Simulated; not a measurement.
# Cu2Se4, PBE0: a self-consistent calculation at fixed positions

Program: an electronic-structure code (development build), plane waves with its own PAW datasets. The cell matches entry 4105298 of the Crystallography Open Database, at 0.985 times its volume per atom.

## Input

Lengths are in Å, energies in eV and positions fractional. Keys for the starting density, mixing and convergence are left out.

```yaml
crystal:
  lattice:
    - [4.99940949, 0.0, 0.0]
    - [0.0, 6.16231042, 0.0]
    - [0.0, 0.0, 3.72548132]
  atoms:
    - { symbol: Cu, position: [0.0, 0.0, 0.0], spin: 1.0 }
    - { symbol: Cu, position: [0.5, 0.5, 0.5], spin: -1.0 }
    - { symbol: Se, position: [0.8165, 0.6151, 0.0] }
    - { symbol: Se, position: [0.1835, 0.3849, 0.0] }
    - { symbol: Se, position: [0.3165, 0.8849, 0.5] }
    - { symbol: Se, position: [0.6835, 0.1151, 0.5] }
kpoints:
  mp_grid: { grid: [2, 2, 3], shift: [0, 0, 0] }
magnetization:
  spin_polarized: true
scf:
  occupations: { method: fermi_dirac }
hamiltonian:
  pseudopotentials: { kind: paw }
  xc: pbe0
basis:
  ecutwfc: 420
```

## Result

The hybrid ran on the mesh above. Its free energy and density were then corrected to a 4×3×5 mesh, by adding the change that a PBE run showed between the two meshes.

- Free energy: -35130.8134 eV per cell, -5855.1356 eV per atom (its zero depends on the PAW datasets)
- Valence electrons: 102
- k-points at the start of the run: 8
- Spin: collinear
- Total spin moment of the cell: about 0.1 μB

Electrons near each atom are the smooth valence density's integral over a sphere (radii in Å: Cu 1.40, Se 1.40). The spheres may overlap, only waves up to 11 Å⁻¹ are summed, and the values aren't ionic charges. The spin moments are the program's own, from other spheres that don't overlap.

| Atom | Electrons | Spin moment, μB |
|---|---|---|
| Cu 1 | 18.61 | 0.03 |
| Cu 2 | 18.61 | 0.03 |
| Se 3 | 15.08 | 0.01 |
| Se 4 | 15.08 | 0.01 |
| Se 5 | 15.08 | 0.01 |
| Se 6 | 15.08 | 0.01 |

Long-wave Fourier components of the smooth valence density, as its integral over the cell times exp(-iG·r), in electrons:

| h k l | d, Å | Re | Im |
|---|---|---|---|
| 1 1 0 | 3.882 | 17.0 | 0.00 |
| 1 -1 0 | 3.882 | 17.0 | 0.00 |
| 0 1 1 | 3.188 | -3.66 | 0.00 |
| 0 1 -1 | 3.188 | -3.66 | 0.00 |
| 0 2 0 | 3.081 | 35.0 | 0.00 |
| 1 0 1 | 2.987 | 46.6 | 0.00 |
| 1 0 -1 | 2.987 | 46.6 | 0.00 |
| 1 1 1 | 2.688 | -24.2 | 0.00 |
| 1 1 -1 | 2.688 | -24.2 | 0.00 |
| 1 -1 1 | 2.688 | 24.2 | 0.00 |
| 1 -1 -1 | 2.688 | 24.2 | 0.00 |
| 1 2 0 | 2.623 | 35.9 | 0.00 |
| 1 -2 0 | 2.623 | -35.9 | 0.00 |
| 2 0 0 | 2.500 | 0.88 | 0.00 |

This state isn't known to be the ground state.
